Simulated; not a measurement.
# Nb2Ta2Ge2O10, a composed functional: a self-consistent calculation at fixed positions

Program: an electronic-structure code (development build), plane waves with its own PAW datasets. The cell is a known structure type with other elements put in, at an estimated volume. It was generated, and needn't be a real material.

## Input

Lengths are in Å, energies in eV and positions fractional. Keys for the starting density, mixing and convergence are left out.

```yaml
crystal:
  lattice:
    - [3.31555192, 4.32124733, 0.0]
    - [3.31555192, -4.32124733, 0.0]
    - [3.01690076, 0.0, -6.51185272]
  atoms:
    - { symbol: Nb, position: [0.32594, 0.67406, 0.25] }
    - { symbol: Nb, position: [0.67406, 0.32594, 0.75] }
    - { symbol: Ta, position: [0.0, 0.0, 0.0] }
    - { symbol: Ta, position: [0.0, 0.0, 0.5] }
    - { symbol: Ge, position: [0.31758, 0.68242, 0.75] }
    - { symbol: Ge, position: [0.68242, 0.31758, 0.25] }
    - { symbol: O, position: [0.06634, 0.93366, 0.25] }
    - { symbol: O, position: [0.93366, 0.06634, 0.75] }
    - { symbol: O, position: [0.63408, 0.75742, 0.58882] }
    - { symbol: O, position: [0.24258, 0.36592, 0.91118] }
    - { symbol: O, position: [0.36592, 0.24258, 0.41118] }
    - { symbol: O, position: [0.75742, 0.63408, 0.08882] }
    - { symbol: O, position: [0.30306, 0.89238, 0.88763] }
    - { symbol: O, position: [0.10762, 0.69694, 0.61237] }
    - { symbol: O, position: [0.69694, 0.10762, 0.11237] }
    - { symbol: O, position: [0.89238, 0.30306, 0.38763] }
kpoints:
  mp_grid: { grid: [4, 4, 3], shift: [0.0, 0.0, 0.0] }
magnetization:
  spin_polarized: false
scf:
  occupations: { method: gaussian, width: 0.1078 }
  lower_state_search: "off"
hamiltonian:
  pseudopotentials: { kind: paw }
  xc: { exchange: { pbe: 0.63, b88: 0.37 }, correlation: pbesol }
basis:
  ecutwfc: 420
```

## Result

- Free energy: -43348.9958 eV per cell, -2709.3122 eV per atom (its zero depends on the PAW datasets)
- Energy extrapolated to zero smearing: -43348.9667 eV per cell
- Valence electrons: 140
- k-points at the start of the run: 17
- Spin: not polarised

Electrons near each atom are the smooth valence density's integral over a sphere (radii in Å: Nb 1.40, Ta 1.40, Ge 1.40, O 0.95). The spheres may overlap, only waves up to 11 Å⁻¹ are summed, and the values aren't ionic charges.

| Atom | Electrons |
|---|---|
| Nb 1 | 11.16 |
| Nb 2 | 11.16 |
| Ta 3 | 12.63 |
| Ta 4 | 12.63 |
| Ge 5 | 15.87 |
| Ge 6 | 15.87 |
| O 7 | 5.94 |
| O 8 | 5.94 |
| O 9 | 5.92 |
| O 10 | 5.92 |
| O 11 | 5.92 |
| O 12 | 5.92 |
| O 13 | 5.91 |
| O 14 | 5.91 |
| O 15 | 5.91 |
| O 16 | 5.91 |

Long-wave Fourier components of the smooth valence density, as its integral over the cell times exp(-iG·r), in electrons:

| h k l | d, Å | Re | Im |
|---|---|---|---|
| 0 1 0 | 4.938 | 8.66 | 0.00 |
| 1 0 0 | 4.938 | 8.66 | 0.00 |
| 0 1 1 | 4.815 | -9.28 | 0.00 |
| 1 0 1 | 4.815 | 9.28 | 0.00 |
| 1 -1 0 | 4.321 | -3.23 | 0.00 |
| 1 -1 1 | 3.601 | -10.2 | 0.00 |
| 1 -1 -1 | 3.601 | 10.2 | 0.00 |
| 0 1 -1 | 3.409 | 13.9 | 0.00 |
| 1 0 -1 | 3.409 | -13.9 | 0.00 |
| 0 1 2 | 3.289 | 36.4 | 0.00 |
| 1 0 2 | 3.289 | 36.4 | 0.00 |
| 0 0 2 | 3.256 | -18.8 | 0.00 |
| 1 1 0 | 3.008 | 46.8 | 0.00 |
| 1 1 2 | 2.899 | -26.3 | 0.00 |

This state isn't known to be the ground state.
